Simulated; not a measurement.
# Ca4OSbP, PBE: a self-consistent calculation at fixed positions

Program: an electronic-structure code (development build), plane waves with its own PAW datasets. The cell is a crystal's, with a point defect. It was generated, and needn't be a real material.

## Input

Lengths are in Å, energies in eV and positions fractional. Keys for the starting density, mixing and convergence are left out.

```yaml
crystal:
  lattice:
    - [0.075846, 4.46783, -0.029467]
    - [4.539611, 0.075846, -0.080426]
    - [2.448238, 2.323319, -8.232103]
  atoms:
    - { symbol: Ca, position: [0.544603, 0.98394, 0.982865] }
    - { symbol: Ca, position: [0.004873, 0.53131, 0.997523] }
    - { symbol: Ca, position: [0.293996, 0.318777, 0.33106] }
    - { symbol: Ca, position: [0.638867, 0.634651, 0.667316] }
    - { symbol: O, position: [0.490614, 0.493163, 0.995551] }
    - { symbol: Sb, position: [0.173, 0.138044, 0.735751] }
    - { symbol: P, position: [0.844081, 0.827805, 0.284277] }
kpoints:
  mp_grid: { grid: [4, 4, 3], shift: [0.0, 0.5, 0.0] }
magnetization:
  spin_polarized: false
scf:
  occupations: { method: fermi_dirac }
  lower_state_search: "off"
hamiltonian:
  pseudopotentials: { kind: paw }
  xc: pbe
basis:
  ecutwfc: 420
```

## Result

- Free energy: -15083.1274 eV per cell, -2154.7325 eV per atom (its zero depends on the PAW datasets)
- Energy extrapolated to zero smearing: -15083.1273 eV per cell
- Valence electrons: 66
- k-points at the start of the run: 24
- Spin: not polarised

Electrons near each atom are the smooth valence density's integral over a sphere (radii in Å: Ca 1.40, O 0.95, Sb 1.40, P 1.39). The spheres may overlap, only waves up to 11 Å⁻¹ are summed, and the values aren't ionic charges.

| Atom | Electrons |
|---|---|
| Ca 1 | 8.69 |
| Ca 2 | 8.72 |
| Ca 3 | 8.33 |
| Ca 4 | 8.44 |
| O 5 | 5.69 |
| Sb 6 | 13.38 |
| P 7 | 4.32 |

Long-wave Fourier components of the smooth valence density, as its integral over the cell times exp(-iG·r), in electrons:

| h k l | d, Å | Re | Im |
|---|---|---|---|
| 0 0 1 | 8.173 | 12.8 | 10.6 |
| 0 1 1 | 4.410 | -1.24 | 7.54 |
| 0 1 0 | 4.332 | -4.04 | -5.07 |
| 1 0 1 | 4.321 | -0.79 | 2.84 |
| 1 0 0 | 4.295 | -4.46 | -7.38 |
| 0 0 2 | 4.087 | -1.89 | 1.28 |
| 0 1 2 | 3.547 | -2.64 | 9.47 |
| 1 0 2 | 3.474 | -1.01 | 9.24 |
| 1 0 -1 | 3.434 | -3.76 | 1.52 |
| 0 1 -1 | 3.428 | -2.98 | -2.14 |
| 1 1 1 | 3.237 | 15.2 | 4.34 |
| 1 -1 0 | 3.130 | 16.0 | -0.21 |
| 1 1 2 | 3.044 | -10.1 | 6.62 |
| 1 1 0 | 2.975 | -15.6 | -5.79 |

This state isn't known to be the ground state.
